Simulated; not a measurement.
# GaNb4S8, r2SCAN: a self-consistent calculation at fixed positions

Program: an electronic-structure code (development build), plane waves with its own PAW datasets. The cell is strained, with displaced atoms. It was generated, and needn't be a real material.

## Input

Lengths are in Å, energies in eV and positions fractional. Keys for the starting density, mixing and convergence are left out.

```yaml
crystal:
  lattice:
    - [0.110856, 4.984172, 5.175555]
    - [4.988534, 0.000951, 5.28546]
    - [4.917896, 5.023439, 0.071589]
  atoms:
    - { symbol: Ga, position: [0.002386, 0.001302, 0.006728] }
    - { symbol: Nb, position: [0.610629, 0.601008, 0.597697] }
    - { symbol: Nb, position: [0.180529, 0.606426, 0.616458] }
    - { symbol: Nb, position: [0.606576, 0.598038, 0.179977] }
    - { symbol: Nb, position: [0.61641, 0.173633, 0.603543] }
    - { symbol: S, position: [0.368216, 0.351246, 0.378636] }
    - { symbol: S, position: [0.913365, 0.365063, 0.359099] }
    - { symbol: S, position: [0.37526, 0.36801, 0.891434] }
    - { symbol: S, position: [0.366256, 0.897152, 0.373948] }
    - { symbol: S, position: [0.862876, 0.868109, 0.869417] }
    - { symbol: S, position: [0.386801, 0.873328, 0.873409] }
    - { symbol: S, position: [0.869324, 0.874873, 0.394009] }
    - { symbol: S, position: [0.858441, 0.402375, 0.865028] }
kpoints:
  mp_grid: { grid: [3, 3, 3], shift: [0.5, 0.0, 0.0] }
magnetization:
  spin_polarized: false
scf:
  occupations: { method: fermi_dirac, width: 0.0229 }
  lower_state_search: "off"
hamiltonian:
  pseudopotentials: { kind: paw }
  xc: r2scan
basis:
  ecutwfc: 500
```

## Result

- Free energy: -29306.1926 eV per cell, -2254.3225 eV per atom (its zero depends on the PAW datasets)
- Energy extrapolated to zero smearing: -29306.1856 eV per cell
- Valence electrons: 113
- k-points at the start of the run: 14
- Spin: not polarised

Electrons near each atom are the smooth valence density's integral over a sphere (radii in Å: Ga 1.40, Nb 1.40, S 1.32). The spheres may overlap, only waves up to 11 Å⁻¹ are summed, and the values aren't ionic charges.

| Atom | Electrons |
|---|---|
| Ga 1 | 12.27 |
| Nb 2 | 11.44 |
| Nb 3 | 11.38 |
| Nb 4 | 11.33 |
| Nb 5 | 11.39 |
| S 6 | 5.46 |
| S 7 | 5.48 |
| S 8 | 5.56 |
| S 9 | 5.49 |
| S 10 | 5.46 |
| S 11 | 5.48 |
| S 12 | 5.50 |
| S 13 | 5.47 |

Long-wave Fourier components of the smooth valence density, as the integral over the cell of the density times exp(-iG·r), in electrons:

| h k l | d, Å | Re | Im |
|---|---|---|---|
| 1 1 1 | 5.876 | -9.52 | -10.2 |
| 0 1 0 | 5.872 | -8.66 | 8.93 |
| 0 0 1 | 5.766 | -9.22 | 9.55 |
| 1 0 0 | 5.705 | -8.40 | 10.2 |
| 1 1 0 | 5.192 | 17.8 | -0.18 |
| 1 0 1 | 5.003 | 17.4 | -0.78 |
| 0 1 1 | 4.895 | 15.7 | -0.20 |
| 1 2 1 | 3.628 | 12.0 | -2.33 |
| 0 1 -1 | 3.617 | 11.7 | 1.02 |
| 2 1 1 | 3.589 | 12.1 | -0.81 |
| 1 1 2 | 3.514 | 11.7 | -3.16 |
| 1 0 -1 | 3.499 | 11.3 | -0.25 |
| 1 -1 0 | 3.485 | 11.2 | -0.77 |
| 1 2 0 | 3.139 | 16.0 | 10.9 |

This state isn't known to be the ground state.
